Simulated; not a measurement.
# BiO8Ge6, r2SCAN: a self-consistent calculation at fixed positions

Program: an electronic-structure code (development build), plane waves with its own PAW datasets. The cell is a known structure type with other elements put in, then strained and with its atoms displaced. It was generated, and needn't be a real material.

## Input

Lengths are in Å, energies in eV and positions fractional. Keys for the starting density, mixing and convergence are left out.

```yaml
crystal:
  lattice:
    - [-0.065983, 4.623002, 4.626378]
    - [4.471805, 0.084761, 4.475634]
    - [4.574094, 4.574547, -0.017528]
  atoms:
    - { symbol: Bi, position: [0.005598, 0.006158, 0.998788] }
    - { symbol: O, position: [0.73314, 0.248612, 0.261109] }
    - { symbol: O, position: [0.243672, 0.741584, 0.265877] }
    - { symbol: O, position: [0.24822, 0.746378, 0.747527] }
    - { symbol: O, position: [0.752652, 0.251964, 0.74536] }
    - { symbol: O, position: [0.257505, 0.251312, 0.742203] }
    - { symbol: O, position: [0.748666, 0.740323, 0.256017] }
    - { symbol: O, position: [0.24244, 0.251935, 0.257834] }
    - { symbol: O, position: [0.754306, 0.746664, 0.762002] }
    - { symbol: Ge, position: [0.508207, 0.991633, 0.007495] }
    - { symbol: Ge, position: [0.503504, 0.00126, 0.496872] }
    - { symbol: Ge, position: [0.99946, 0.499626, 0.489443] }
    - { symbol: Ge, position: [0.002986, 0.490595, 0.014229] }
    - { symbol: Ge, position: [0.486974, 0.503126, 0.003474] }
    - { symbol: Ge, position: [0.010058, 0.007807, 0.489025] }
kpoints:
  mp_grid: { grid: [4, 4, 4], shift: [0.0, 0.5, 0.0] }
magnetization:
  spin_polarized: false
scf:
  occupations: { method: fermi_dirac }
  lower_state_search: "off"
hamiltonian:
  pseudopotentials: { kind: paw }
  xc: r2scan
basis:
  ecutwfc: 500
```

## Result

- Free energy: -42763.6275 eV per cell, -2850.9085 eV per atom (its zero depends on the PAW datasets)
- Energy extrapolated to zero smearing: -42763.5841 eV per cell
- Valence electrons: 147
- k-points at the start of the run: 32
- Spin: not polarised

Electrons near each atom are the smooth valence density's integral over a sphere (radii in Å: Bi 1.40, O 0.95, Ge 1.40). The spheres may overlap, only waves up to 11 Å⁻¹ are summed, and the values aren't ionic charges.

| Atom | Electrons |
|---|---|
| Bi 1 | 12.94 |
| O 2 | 5.61 |
| O 3 | 5.62 |
| O 4 | 5.60 |
| O 5 | 5.60 |
| O 6 | 5.60 |
| O 7 | 5.63 |
| O 8 | 5.67 |
| O 9 | 5.58 |
| Ge 10 | 12.69 |
| Ge 11 | 12.72 |
| Ge 12 | 12.78 |
| Ge 13 | 12.73 |
| Ge 14 | 12.70 |
| Ge 15 | 12.74 |

Long-wave Fourier components of the smooth valence density, as its integral over the cell times exp(-iG·r), in electrons:

| h k l | d, Å | Re | Im |
|---|---|---|---|
| 1 0 0 | 5.364 | 11.6 | -1.45 |
| 0 0 1 | 5.288 | 10.1 | -3.56 |
| 1 1 1 | 5.261 | 10.9 | 2.06 |
| 0 1 0 | 5.132 | 10.4 | -1.01 |
| 1 1 0 | 4.556 | -12.0 | -0.68 |
| 1 0 1 | 4.555 | -11.8 | -1.01 |
| 0 1 1 | 4.553 | -11.9 | 1.84 |
| 1 0 -1 | 3.282 | -11.3 | 1.41 |
| 2 1 1 | 3.270 | -11.5 | 0.37 |
| 1 1 2 | 3.235 | -11.2 | 0.12 |
| 1 -1 0 | 3.206 | -11.4 | 2.14 |
| 0 1 -1 | 3.175 | -11.2 | 0.22 |
| 1 2 1 | 3.163 | -11.3 | -2.13 |
| 2 1 0 | 2.796 | 7.42 | -4.97 |

This state isn't known to be the ground state.
